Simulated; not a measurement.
# Ge4B4La2, HSE06: a self-consistent calculation at fixed positions

Program: an electronic-structure code (development build), plane waves with its own PAW datasets. The cell is a known structure type with other elements put in, at an estimated volume. It was generated, and needn't be a real material.

## Input

Lengths are in Å, energies in eV and positions fractional. Keys for the starting density, mixing and convergence are left out.

```yaml
crystal:
  lattice:
    - [6.106624, 0.0, 0.0]
    - [0.0, 6.106624, 0.0]
    - [0.0, 0.0, 4.048982]
  atoms:
    - { symbol: Ge, position: [0.163, 0.663, 0.5] }
    - { symbol: Ge, position: [0.337, 0.163, 0.5] }
    - { symbol: Ge, position: [0.837, 0.337, 0.5] }
    - { symbol: Ge, position: [0.663, 0.837, 0.5] }
    - { symbol: B, position: [0.364, 0.864, 0.5] }
    - { symbol: B, position: [0.136, 0.364, 0.5] }
    - { symbol: B, position: [0.636, 0.136, 0.5] }
    - { symbol: B, position: [0.864, 0.636, 0.5] }
    - { symbol: La, position: [0.0, 0.0, 0.0] }
    - { symbol: La, position: [0.5, 0.5, 0.0] }
kpoints:
  mp_grid: { grid: [2, 2, 3], shift: [0, 0, 0] }
magnetization:
  spin_polarized: false
scf:
  occupations: { method: cold, width: 0.287 }
hamiltonian:
  pseudopotentials: { kind: paw }
  xc: hse06
basis:
  ecutwfc: 420
```

## Result

The hybrid ran on the mesh above. Its free energy and density were then corrected to a 3×3×5 mesh, by adding the change that a PBE run showed between the two meshes.

- Free energy: -30309.2932 eV per cell, -3030.9293 eV per atom (its zero depends on the PAW datasets)
- Valence electrons: 90
- k-points at the start of the run: 6
- Spin: not polarised

Electrons near each atom are the smooth valence density's integral over a sphere (radii in Å: Ge 1.40, B 1.15, La 1.40). The spheres may overlap, only waves up to 11 Å⁻¹ are summed, and the values aren't ionic charges.

| Atom | Electrons |
|---|---|
| Ge 1 | 14.36 |
| Ge 2 | 14.36 |
| Ge 3 | 14.36 |
| Ge 4 | 14.36 |
| B 5 | 3.74 |
| B 6 | 3.74 |
| B 7 | 3.74 |
| B 8 | 3.74 |
| La 9 | 8.24 |
| La 10 | 8.24 |

Long-wave Fourier components of the smooth valence density, as its integral over the cell times exp(-iG·r), in electrons:

| h k l | d, Å | Re | Im |
|---|---|---|---|
| 1 1 0 | 4.318 | -3.40 | 0.00 |
| 1 -1 0 | 4.318 | -3.40 | 0.00 |
| 0 0 1 | 4.049 | -41.1 | 0.00 |
| 0 2 0 | 3.053 | -11.1 | 0.00 |
| 2 0 0 | 3.053 | -11.1 | 0.00 |
| 1 1 1 | 2.954 | 20.7 | 0.00 |
| 1 1 -1 | 2.954 | 20.7 | 0.00 |
| 1 -1 1 | 2.954 | 20.7 | 0.00 |
| 1 -1 -1 | 2.954 | 20.7 | 0.00 |
| 1 2 0 | 2.731 | -24.0 | 0.00 |
| 1 -2 0 | 2.731 | 24.0 | 0.00 |
| 2 1 0 | 2.731 | 24.0 | 0.00 |
| 2 -1 0 | 2.731 | -24.0 | 0.00 |
| 0 2 1 | 2.438 | 21.6 | 0.00 |

This state isn't known to be the ground state.
